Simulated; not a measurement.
# NC2H5, PBE: a self-consistent calculation at fixed positions

Program: an electronic-structure code (development build), plane waves with its own PAW datasets. The system is an isolated atom, molecule or cluster in a periodic box.

## Input

Lengths are in Å, energies in eV and positions fractional. Keys for the starting density, mixing and convergence are left out.

```yaml
crystal:
  lattice:
    - [11.850296, 0.0, 0.0]
    - [0.0, 12.210369, 0.0]
    - [0.0, 0.0, 12.977461]
  atoms:
    - { symbol: "N", position: [0.528932002, 0.556592595, 0.503635104] }
    - { symbol: C, position: [0.563586058, 0.543724958, 0.592892386] }
    - { symbol: C, position: [0.485771908, 0.45465938, 0.447400576] }
    - { symbol: H, position: [0.554441238, 0.465194301, 0.63210386] }
    - { symbol: H, position: [0.599407293, 0.611220431, 0.634201018] }
    - { symbol: H, position: [0.400592707, 0.441820527, 0.476069506] }
    - { symbol: H, position: [0.536774601, 0.388779569, 0.45957231] }
    - { symbol: H, position: [0.479902903, 0.477334017, 0.365798982] }
kpoints:
  mp_grid: { grid: [1, 1, 1], shift: [0.0, 0.0, 0.0] }
magnetization:
  spin_polarized: false
scf:
  occupations: { method: fermi_dirac }
  lower_state_search: "off"
hamiltonian:
  pseudopotentials: { kind: paw }
  xc: pbe
basis:
  ecutwfc: 420
```

## Result

- Free energy: -965.0204 eV per cell, -120.6275 eV per atom (its zero depends on the PAW datasets)
- Energy extrapolated to zero smearing: -965.0204 eV per cell
- Valence electrons: 18
- k-points at the start of the run: 1
- Spin: not polarised

Electrons near each atom are the smooth valence density's integral over a sphere (radii in Å: N 1.02, C 1.06, H 0.66). The spheres may overlap, only waves up to 11 Å⁻¹ are summed, and the values aren't ionic charges.

| Atom | Electrons |
|---|---|
| N 1 | 5.38 |
| C 2 | 4.91 |
| C 3 | 4.66 |
| H 4 | 0.88 |
| H 5 | 0.90 |
| H 6 | 0.88 |
| H 7 | 0.97 |
| H 8 | 0.87 |

Long-wave Fourier components of the smooth valence density, as its integral over the cell times exp(-iG·r), in electrons:

| h k l | d, Å | Re | Im |
|---|---|---|---|
| 0 0 1 | 12.977 | -15.7 | 1.25 |
| 0 1 0 | 12.210 | -16.3 | 1.09 |
| 1 0 0 | 11.850 | -16.6 | 2.46 |
| 0 1 1 | 8.893 | 12.7 | -1.98 |
| 0 1 -1 | 8.893 | 15.7 | 0.19 |
| 1 0 1 | 8.751 | 12.9 | -2.86 |
| 1 0 -1 | 8.751 | 16.2 | -1.02 |
| 1 1 0 | 8.504 | 13.9 | -3.09 |
| 1 -1 0 | 8.504 | 16.2 | -1.22 |
| 1 1 1 | 7.113 | -9.38 | 2.94 |
| 1 1 -1 | 7.113 | -15.0 | 2.04 |
| 1 -1 1 | 7.113 | -14.0 | 2.08 |
| 1 -1 -1 | 7.113 | -14.3 | -0.25 |
| 0 0 2 | 6.489 | 10.3 | -1.36 |

This state isn't known to be the ground state.
